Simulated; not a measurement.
# Dy2Al4C5, r2SCAN: a self-consistent calculation at fixed positions

Program: an electronic-structure code (development build), plane waves with its own PAW datasets. The cell is a known structure type with other elements put in, at an estimated volume. It was generated, and needn't be a real material.

## Input

Lengths are in Å, energies in eV and positions fractional. Keys for the starting density, mixing and convergence are left out.

```yaml
crystal:
  lattice:
    - [3.513645, 0.0, 0.0]
    - [-1.756822, 3.042917, 0.0]
    - [-1.756822, 1.014306, 14.438114]
  atoms:
    - { symbol: Dy, position: [0.6298, 0.3702, 0.8894] }
    - { symbol: Al, position: [0.1752, 0.8248, 0.5256] }
    - { symbol: Al, position: [0.352, 0.648, 0.056] }
    - { symbol: C, position: [0.0, 0.0, 0.0] }
    - { symbol: C, position: [0.266, 0.734, 0.798] }
    - { symbol: Al, position: [0.0696, 0.9304, 0.2088] }
    - { symbol: Dy, position: [0.8984, 0.1016, 0.6952] }
    - { symbol: C, position: [0.5303, 0.4697, 0.5909] }
    - { symbol: C, position: [0.3993, 0.6007, 0.1979] }
    - { symbol: Al, position: [0.4502, 0.5498, 0.3506] }
    - { symbol: C, position: [0.1283, 0.8717, 0.3849] }
kpoints:
  mp_grid: { grid: [6, 6, 2], shift: [0.0, 0.0, 0.0] }
magnetization:
  spin_polarized: false
scf:
  occupations: { method: fermi_dirac }
  lower_state_search: standard
hamiltonian:
  pseudopotentials: { kind: paw }
  xc: r2scan
basis:
  ecutwfc: 500
```

## Result

- Free energy: -24648.3450 eV per cell, -2240.7586 eV per atom (its zero depends on the PAW datasets)
- Energy extrapolated to zero smearing: -24648.1602 eV per cell
- Valence electrons: 72
- k-points at the start of the run: 26
- Spin: not polarised

Electrons near each atom are the smooth valence density's integral over a sphere (radii in Å: Dy 1.40, Al 1.40, C 1.06). The spheres may overlap, only waves up to 11 Å⁻¹ are summed, and the values aren't ionic charges.

| Atom | Electrons |
|---|---|
| Dy 1 | 18.00 |
| Al 2 | 2.29 |
| Al 3 | 2.43 |
| C 4 | 3.70 |
| C 5 | 3.70 |
| Al 6 | 2.53 |
| Dy 7 | 17.95 |
| C 8 | 3.67 |
| C 9 | 3.97 |
| Al 10 | 2.46 |
| C 11 | 3.82 |

Long-wave Fourier components of the smooth valence density, as its integral over the cell times exp(-iG·r), in electrons:

| h k l | d, Å | Re | Im |
|---|---|---|---|
| 0 0 1 | 14.438 | 7.42 | 24.9 |
| 0 0 2 | 7.219 | -9.82 | 5.37 |
| 0 0 3 | 4.813 | 6.01 | 6.11 |
| 0 0 4 | 3.610 | -10.1 | 16.5 |
| 0 1 0 | 3.035 | 0.87 | -10.2 |
| 1 0 0 | 3.035 | 0.87 | 10.2 |
| 1 -1 -1 | 3.035 | 0.87 | -10.2 |
| 0 1 1 | 3.013 | 6.17 | -1.02 |
| 1 0 -1 | 3.013 | 6.17 | 1.02 |
| 1 -1 0 | 3.013 | 6.18 | -1.02 |
| 0 1 -1 | 2.929 | -21.1 | -7.53 |
| 1 0 1 | 2.929 | -21.1 | 7.53 |
| 1 -1 -2 | 2.929 | -21.1 | -7.54 |
| 0 0 5 | 2.888 | -11.9 | -3.60 |

This state isn't known to be the ground state.
